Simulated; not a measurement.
# CePd3B, PBE: a self-consistent calculation at fixed positions

Program: an electronic-structure code (development build), plane waves with its own PAW datasets. The cell matches entry 1511029 of the Crystallography Open Database, at 0.980 times its volume per atom.

## Input

Lengths are in Å, energies in eV and positions fractional. Keys for the starting density, mixing and convergence are left out.

```yaml
crystal:
  lattice:
    - [4.17663187, 0.0, 0.0]
    - [0.0, 4.17663187, 0.0]
    - [0.0, 0.0, 4.17663187]
  atoms:
    - { symbol: Ce, position: [0.0, 0.0, 0.0] }
    - { symbol: Pd, position: [0.0, 0.5, 0.5] }
    - { symbol: Pd, position: [0.5, 0.0, 0.5] }
    - { symbol: Pd, position: [0.5, 0.5, 0.0] }
    - { symbol: B, position: [0.5, 0.5, 0.5] }
kpoints:
  mp_grid: { grid: [4, 4, 4], shift: [0.0, 0.0, 0.0] }
magnetization:
  spin_polarized: true
scf:
  occupations: { method: fermi_dirac }
hamiltonian:
  pseudopotentials: { kind: paw }
  xc: pbe
basis:
  ecutwfc: 420
```

## Result

- Free energy: -27651.8674 eV per cell, -5530.3735 eV per atom (its zero depends on the PAW datasets)
- Energy extrapolated to zero smearing: -27651.7542 eV per cell
- Valence electrons: 69
- k-points at the start of the run: 10
- Spin: collinear
- Total spin moment of the cell: about 0.6 μB

Electrons near each atom are the smooth valence density's integral over a sphere (radii in Å: Ce 1.40, Pd 1.40, B 1.15). The spheres may overlap, only waves up to 11 Å⁻¹ are summed, and the values aren't ionic charges. The spin moments are the program's own, from other spheres that don't overlap.

| Atom | Electrons | Spin moment, μB |
|---|---|---|
| Ce 1 | 9.49 | 0.60 |
| Pd 2 | 17.69 | -0.02 |
| Pd 3 | 17.69 | -0.02 |
| Pd 4 | 17.69 | -0.02 |
| B 5 | 3.38 | -0.01 |

Long-wave Fourier components of the smooth valence density, as its integral over the cell times exp(-iG·r), in electrons:

| h k l | d, Å | Re | Im |
|---|---|---|---|
| 0 0 1 | 4.177 | -9.15 | 0.00 |
| 0 1 0 | 4.177 | -9.15 | 0.00 |
| 1 0 0 | 4.177 | -9.15 | 0.00 |
| 0 1 1 | 2.953 | -5.74 | 0.00 |
| 0 1 -1 | 2.953 | -5.74 | 0.00 |
| 1 0 1 | 2.953 | -5.74 | 0.00 |
| 1 0 -1 | 2.953 | -5.74 | 0.00 |
| 1 1 0 | 2.953 | -5.74 | 0.00 |
| 1 -1 0 | 2.953 | -5.74 | 0.00 |
| 1 1 1 | 2.411 | 30.3 | 0.00 |
| 1 1 -1 | 2.411 | 30.3 | 0.00 |
| 1 -1 1 | 2.411 | 30.3 | 0.00 |
| 1 -1 -1 | 2.411 | 30.3 | 0.00 |
| 0 0 2 | 2.088 | 25.9 | 0.00 |

This state isn't known to be the ground state. An open f shell has many self-consistent states, and a run often ends in a higher one.
